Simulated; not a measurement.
# Te8Os4, a composed functional: a self-consistent calculation at fixed positions

Program: an electronic-structure code (development build), plane waves with its own PAW datasets. The cell is a slab in vacuum. It was generated, and needn't be a real material.

## Input

Lengths are in Å, energies in eV and positions fractional. Keys for the starting density, mixing and convergence are left out.

```yaml
crystal:
  lattice:
    - [6.617782, 0.0, 0.0]
    - [0.426709, -6.787815, 0.0]
    - [0.0, 0.0, 21.76026038]
  atoms:
    - { symbol: Te, position: [0.384678, 0.333605, 0.39062033] }
    - { symbol: Te, position: [0.640897, 0.13148, 0.54404536] }
    - { symbol: Te, position: [0.115056, 0.893081, 0.47595646] }
    - { symbol: Te, position: [0.841071, 0.623501, 0.60937967] }
    - { symbol: Te, position: [0.624859, 0.676735, 0.48007971] }
    - { symbol: Te, position: [0.354344, 0.878672, 0.6077598] }
    - { symbol: Te, position: [0.90427, 0.099929, 0.39970923] }
    - { symbol: Te, position: [0.124372, 0.35677, 0.54446424] }
    - { symbol: Os, position: [0.9832, 0.01728, 0.57740514] }
    - { symbol: Os, position: [0.978395, 0.480264, 0.42867534] }
    - { symbol: Os, position: [0.508248, 0.497231, 0.57189731] }
    - { symbol: Os, position: [0.497709, 0.009492, 0.43769134] }
kpoints:
  mp_grid: { grid: [3, 3, 1], shift: [0.0, 0.0, 0.0] }
magnetization:
  spin_polarized: false
scf:
  occupations: { method: fermi_dirac }
  lower_state_search: "off"
hamiltonian:
  pseudopotentials: { kind: paw }
  xc: { exchange: { rpw86: 0.69, slater: 0.31 }, correlation: pbe }
efield:
  axis: 3
  dipole_correction: true
  amplitude: -0.146
basis:
  ecutwfc: 420
```

## Result

- Free energy: -100896.1175 eV per cell, -8408.0098 eV per atom (its zero depends on the PAW datasets)
- Energy extrapolated to zero smearing: -100896.0051 eV per cell
- Valence electrons: 192
- k-points at the start of the run: 5
- Spin: not polarised

Electrons near each atom are the smooth valence density's integral over a sphere (radii in Å: Te 1.40, Os 1.40). The spheres may overlap, only waves up to 11 Å⁻¹ are summed, and the values aren't ionic charges.

| Atom | Electrons |
|---|---|
| Te 1 | 14.09 |
| Te 2 | 14.26 |
| Te 3 | 14.26 |
| Te 4 | 14.12 |
| Te 5 | 14.24 |
| Te 6 | 14.11 |
| Te 7 | 14.16 |
| Te 8 | 14.08 |
| Os 9 | 14.98 |
| Os 10 | 14.48 |
| Os 11 | 14.87 |
| Os 12 | 14.84 |

Long-wave Fourier components of the smooth valence density, as its integral over the cell times exp(-iG·r), in electrons:

| h k l | d, Å | Re | Im |
|---|---|---|---|
| 0 0 1 | 21.760 | -168 | 6.36 |
| 0 0 2 | 10.880 | 107 | -10.1 |
| 0 0 3 | 7.253 | -34.6 | 9.92 |
| 0 1 0 | 6.788 | 10.0 | -5.26 |
| 1 0 0 | 6.605 | 1.50 | 4.80 |
| 0 1 1 | 6.480 | -25.7 | 2.40 |
| 0 1 -1 | 6.480 | 7.04 | 6.01 |
| 1 0 1 | 6.320 | -3.61 | -5.64 |
| 1 0 -1 | 6.320 | 1.17 | -3.79 |
| 0 1 2 | 5.759 | 29.2 | 2.30 |
| 0 1 -2 | 5.759 | -14.2 | -4.69 |
| 1 0 2 | 5.646 | 3.70 | 6.25 |
| 1 0 -2 | 5.646 | -3.03 | 2.37 |
| 0 0 4 | 5.440 | -23.7 | -6.65 |

This state isn't known to be the ground state.
